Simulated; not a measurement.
# O6Te2, PBE: a self-consistent calculation at fixed positions

Program: an electronic-structure code (development build), plane waves with its own PAW datasets. The cell is strained, with displaced atoms. It was generated, and needn't be a real material.

## Input

Lengths are in Å, energies in eV and positions fractional. Keys for the starting density, mixing and convergence are left out.

```yaml
crystal:
  lattice:
    - [2.321543, -4.354741, 0.00523]
    - [-0.00437, 2.80618, -4.063781]
    - [5.208139, 0.006252, 0.009922]
  atoms:
    - { symbol: O, position: [0.093295, 0.738013, 0.759522] }
    - { symbol: O, position: [0.516336, 0.388399, 0.708184] }
    - { symbol: O, position: [0.968512, 0.142135, 0.677523] }
    - { symbol: O, position: [0.968851, 0.252535, 0.203185] }
    - { symbol: O, position: [0.530954, 0.67043, 0.228876] }
    - { symbol: O, position: [0.128276, 0.899514, 0.279235] }
    - { symbol: Te, position: [0.034964, 0.968969, 0.979285] }
    - { symbol: Te, position: [0.028117, 0.536652, 0.471163] }
kpoints:
  mp_grid: { grid: [5, 5, 4], shift: [0.0, 0.0, 0.0] }
magnetization:
  spin_polarized: false
scf:
  occupations: { method: cold, width: 0.0206 }
  lower_state_search: "off"
hamiltonian:
  pseudopotentials: { kind: paw }
  xc: pbe
basis:
  ecutwfc: 420
```

## Result

- Free energy: -17351.8783 eV per cell, -2168.9848 eV per atom (its zero depends on the PAW datasets)
- Energy extrapolated to zero smearing: -17351.8783 eV per cell
- Valence electrons: 68
- k-points at the start of the run: 51
- Spin: not polarised

Electrons near each atom are the smooth valence density's integral over a sphere (radii in Å: O 0.95, Te 1.40). The spheres may overlap, only waves up to 11 Å⁻¹ are summed, and the values aren't ionic charges.

| Atom | Electrons |
|---|---|
| O 1 | 6.13 |
| O 2 | 5.78 |
| O 3 | 5.70 |
| O 4 | 5.83 |
| O 5 | 5.92 |
| O 6 | 5.94 |
| Te 7 | 16.10 |
| Te 8 | 15.50 |

Long-wave Fourier components of the smooth valence density, as its integral over the cell times exp(-iG·r), in electrons:

| h k l | d, Å | Re | Im |
|---|---|---|---|
| 0 0 1 | 4.377 | -2.02 | -0.96 |
| 1 -1 0 | 4.071 | 4.84 | -4.21 |
| 0 1 0 | 4.063 | 0.58 | 4.79 |
| 1 0 1 | 4.051 | -0.81 | -0.12 |
| 1 0 0 | 3.585 | 27.6 | -6.86 |
| 1 -1 1 | 3.581 | 24.8 | 0.64 |
| 0 1 1 | 3.575 | 22.6 | 1.53 |
| 1 -1 -1 | 2.607 | 7.36 | -3.46 |
| 0 1 -1 | 2.606 | 10.9 | 0.73 |
| 1 0 2 | 2.595 | 14.3 | 3.69 |
| 1 -2 0 | 2.469 | 4.75 | -0.12 |
| 2 -1 1 | 2.467 | 6.90 | -2.67 |
| 1 1 1 | 2.462 | 1.57 | 0.39 |
| 1 0 -1 | 2.241 | -0.11 | -0.16 |

This state isn't known to be the ground state.
